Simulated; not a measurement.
# Li, PBE with spin-orbit coupling: a self-consistent calculation at fixed positions

Program: an electronic-structure code (development build), plane waves with its own PAW datasets. The cell matches entry 9012447 of the Crystallography Open Database, at 1.016 times its volume per atom.

## Input

Lengths are in Å, energies in eV and positions fractional. Keys for the starting density, mixing and convergence are left out.

```yaml
crystal:
  lattice:
    - [-1.76461366, 1.76461366, 1.76461366]
    - [1.76461366, -1.76461366, 1.76461366]
    - [1.76461366, 1.76461366, -1.76461366]
  atoms:
    - { symbol: Li, position: [0.0, 0.0, 0.0] }
kpoints:
  mp_grid: { grid: [7, 7, 7], shift: [0.0, 0.0, 0.0] }
magnetization:
  noncollinear: true
  spin_orbit: true
scf:
  occupations: { method: fermi_dirac, width: 0.0147 }
hamiltonian:
  pseudopotentials: { kind: paw_fr }
  xc: pbe
basis:
  ecutwfc: 420
```

## Result

- Free energy: -204.6813 eV per cell, -204.6813 eV per atom (its zero depends on the PAW datasets)
- Energy extrapolated to zero smearing: -204.6807 eV per cell
- Valence electrons: 3
- k-points at the start of the run: 20
- Spin: spinor wavefunctions, with every site's spin moment under 0.01 μB

Electrons near each atom are the smooth valence density's integral over a sphere (radii in Å: Li 1.40). The spheres may overlap, only waves up to 11 Å⁻¹ are summed, and the values aren't ionic charges.

| Atom | Electrons |
|---|---|
| Li 1 | 2.46 |

Long-wave Fourier components of the smooth valence density, as its integral over the cell times exp(-iG·r), in electrons:

| h k l | d, Å | Re | Im |
|---|---|---|---|
| 0 0 1 | 2.495 | 1.64 | 0.00 |
| 0 1 0 | 2.495 | 1.64 | 0.00 |
| 0 1 -1 | 2.495 | 1.64 | 0.00 |
| 1 0 0 | 2.495 | 1.64 | 0.00 |
| 1 0 -1 | 2.495 | 1.64 | 0.00 |
| 1 -1 0 | 2.495 | 1.64 | 0.00 |
| 1 1 -1 | 1.765 | 1.40 | 0.00 |
| 1 -1 1 | 1.765 | 1.40 | 0.00 |
| 1 -1 -1 | 1.765 | 1.40 | 0.00 |
| 0 1 1 | 1.441 | 1.19 | 0.00 |
| 0 1 -2 | 1.441 | 1.19 | 0.00 |
| 0 2 -1 | 1.441 | 1.19 | 0.00 |
| 1 0 1 | 1.441 | 1.19 | 0.00 |
| 1 0 -2 | 1.441 | 1.19 | 0.00 |

This state isn't known to be the ground state.
